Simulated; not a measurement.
# S4As4Tl4, a composed functional: a self-consistent calculation at fixed positions

Program: an electronic-structure code (development build), plane waves with its own PAW datasets. The cell is a known structure type with other elements put in, then strained and with its atoms displaced. It was generated, and needn't be a real material.

## Input

Lengths are in Å, energies in eV and positions fractional. Keys for the starting density, mixing and convergence are left out.

```yaml
crystal:
  lattice:
    - [7.887364, -0.002288, 0.006229]
    - [-0.002721, 9.376811, -0.021327]
    - [0.002998, -0.008632, 3.794807]
  atoms:
    - { symbol: S, position: [0.834637, 0.046736, 0.255721] }
    - { symbol: S, position: [0.158556, 0.958193, 0.785812] }
    - { symbol: S, position: [0.356003, 0.454975, 0.263738] }
    - { symbol: S, position: [0.660089, 0.553511, 0.743802] }
    - { symbol: As, position: [0.121871, 0.116085, 0.278319] }
    - { symbol: As, position: [0.860092, 0.886236, 0.747925] }
    - { symbol: As, position: [0.617662, 0.375414, 0.216923] }
    - { symbol: As, position: [0.362176, 0.633126, 0.76035] }
    - { symbol: Tl, position: [0.499687, 0.819925, 0.271971] }
    - { symbol: Tl, position: [0.49451, 0.170517, 0.75427] }
    - { symbol: Tl, position: [0.037244, 0.658621, 0.23222] }
    - { symbol: Tl, position: [0.991533, 0.327233, 0.745437] }
kpoints:
  mp_grid: { grid: [3, 2, 5], shift: [0.5, 0.0, 0.0] }
magnetization:
  spin_polarized: false
scf:
  occupations: { method: fermi_dirac, width: 0.0405 }
  lower_state_search: "off"
hamiltonian:
  pseudopotentials: { kind: paw }
  xc: { exchange: { rpbe: 0.65, rpw86: 0.35 }, correlation: pbe }
basis:
  ecutwfc: 420
```

## Result

- Free energy: -69050.6266 eV per cell, -5754.2189 eV per atom (its zero depends on the PAW datasets)
- Energy extrapolated to zero smearing: -69050.6103 eV per cell
- Valence electrons: 136
- k-points at the start of the run: 16
- Spin: not polarised

Electrons near each atom are the smooth valence density's integral over a sphere (radii in Å: S 1.32, As 1.40, Tl 1.40). The spheres may overlap, only waves up to 11 Å⁻¹ are summed, and the values aren't ionic charges.

| Atom | Electrons |
|---|---|
| S 1 | 5.35 |
| S 2 | 5.32 |
| S 3 | 5.41 |
| S 4 | 5.25 |
| As 5 | 14.05 |
| As 6 | 13.93 |
| As 7 | 14.11 |
| As 8 | 14.00 |
| Tl 9 | 11.26 |
| Tl 10 | 11.25 |
| Tl 11 | 11.21 |
| Tl 12 | 11.23 |

Long-wave Fourier components of the smooth valence density, as its integral over the cell times exp(-iG·r), in electrons:

| h k l | d, Å | Re | Im |
|---|---|---|---|
| 0 1 0 | 9.377 | 0.54 | 0.30 |
| 1 0 0 | 7.887 | -1.31 | -2.23 |
| 1 -1 0 | 6.038 | 12.8 | 3.41 |
| 1 1 0 | 6.034 | 19.1 | 0.68 |
| 0 2 0 | 4.688 | -4.91 | -2.12 |
| 1 -2 0 | 4.031 | 33.7 | 4.10 |
| 1 2 0 | 4.029 | -24.8 | -0.03 |
| 2 0 0 | 3.944 | 25.8 | -2.58 |
| 0 0 1 | 3.795 | 0.91 | 0.46 |
| 2 -1 0 | 3.636 | 20.8 | 6.59 |
| 2 1 0 | 3.635 | -24.6 | -2.78 |
| 0 1 -1 | 3.523 | 2.63 | -1.36 |
| 0 1 1 | 3.512 | -9.47 | 1.72 |
| 1 0 1 | 3.422 | -3.69 | 1.93 |

This state isn't known to be the ground state.
